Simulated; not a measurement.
# BaC4H12, r2SCAN: a self-consistent calculation at fixed positions

Program: an electronic-structure code (development build), plane waves with its own PAW datasets. The system is an isolated atom, molecule or cluster in a periodic box.

## Input

Lengths are in Å, energies in eV and positions fractional. Keys for the starting density, mixing and convergence are left out.

```yaml
crystal:
  lattice:
    - [14.319117, 0.0, 0.0]
    - [0.0, 14.319117, 0.0]
    - [0.0, 0.0, 14.319117]
  atoms:
    - { symbol: Ba, position: [0.5, 0.5, 0.5] }
    - { symbol: C, position: [0.612415413, 0.612415413, 0.612415413] }
    - { symbol: H, position: [0.597582809, 0.597582809, 0.685590195] }
    - { symbol: H, position: [0.685590195, 0.597582809, 0.597582809] }
    - { symbol: H, position: [0.597582809, 0.685590195, 0.597582809] }
    - { symbol: C, position: [0.612415413, 0.387584587, 0.387584587] }
    - { symbol: H, position: [0.6562544, 0.3437456, 0.431752986] }
    - { symbol: H, position: [0.568247014, 0.3437456, 0.3437456] }
    - { symbol: H, position: [0.6562544, 0.431752986, 0.3437456] }
    - { symbol: C, position: [0.387584587, 0.612415413, 0.387584587] }
    - { symbol: H, position: [0.3437456, 0.6562544, 0.431752986] }
    - { symbol: H, position: [0.431752986, 0.6562544, 0.3437456] }
    - { symbol: H, position: [0.3437456, 0.568247014, 0.3437456] }
    - { symbol: C, position: [0.387584587, 0.387584587, 0.612415413] }
    - { symbol: H, position: [0.402417191, 0.402417191, 0.685590195] }
    - { symbol: H, position: [0.314409805, 0.402417191, 0.597582809] }
    - { symbol: H, position: [0.402417191, 0.314409805, 0.597582809] }
kpoints:
  mp_grid: { grid: [1, 1, 1], shift: [0.0, 0.0, 0.0] }
magnetization:
  spin_polarized: false
scf:
  occupations: { method: gaussian, width: 0.0157 }
  lower_state_search: "off"
hamiltonian:
  pseudopotentials: { kind: paw }
  xc: r2scan
basis:
  ecutwfc: 500
```

## Result

- Free energy: -7159.6277 eV per cell, -421.1546 eV per atom (its zero depends on the PAW datasets)
- Energy extrapolated to zero smearing: -7159.6156 eV per cell
- Valence electrons: 38
- k-points at the start of the run: 1
- Spin: not polarised

Electrons near each atom are the smooth valence density's integral over a sphere (radii in Å: Ba 1.40, C 1.06, H 0.66). The spheres may overlap, only waves up to 11 Å⁻¹ are summed, and the values aren't ionic charges.

| Atom | Electrons |
|---|---|
| Ba 1 | 7.37 |
| C 2 | 4.30 |
| H 3 | 0.87 |
| H 4 | 0.87 |
| H 5 | 0.87 |
| C 6 | 4.30 |
| H 7 | 0.87 |
| H 8 | 0.87 |
| H 9 | 0.87 |
| C 10 | 4.30 |
| H 11 | 0.87 |
| H 12 | 0.87 |
| H 13 | 0.87 |
| C 14 | 4.30 |
| H 15 | 0.87 |
| H 16 | 0.87 |
| H 17 | 0.87 |

Long-wave Fourier components of the smooth valence density, as its integral over the cell times exp(-iG·r), in electrons:

| h k l | d, Å | Re | Im |
|---|---|---|---|
| 0 0 1 | 14.319 | -29.2 | -0.02 |
| 0 1 0 | 14.319 | -29.2 | 0.00 |
| 1 0 0 | 14.319 | -29.2 | 0.00 |
| 0 1 1 | 10.125 | 22.8 | 0.00 |
| 0 1 -1 | 10.125 | 22.8 | 0.00 |
| 1 0 1 | 10.125 | 22.8 | 0.00 |
| 1 0 -1 | 10.125 | 22.8 | 0.00 |
| 1 1 0 | 10.125 | 22.8 | 0.00 |
| 1 -1 0 | 10.125 | 22.8 | 0.00 |
| 1 1 1 | 8.267 | -18.1 | -7.58 |
| 1 1 -1 | 8.267 | -18.1 | 7.58 |
| 1 -1 1 | 8.267 | -18.1 | 7.63 |
| 1 -1 -1 | 8.267 | -18.1 | -7.63 |
| 0 0 2 | 7.160 | 9.98 | 0.00 |

This state isn't known to be the ground state.
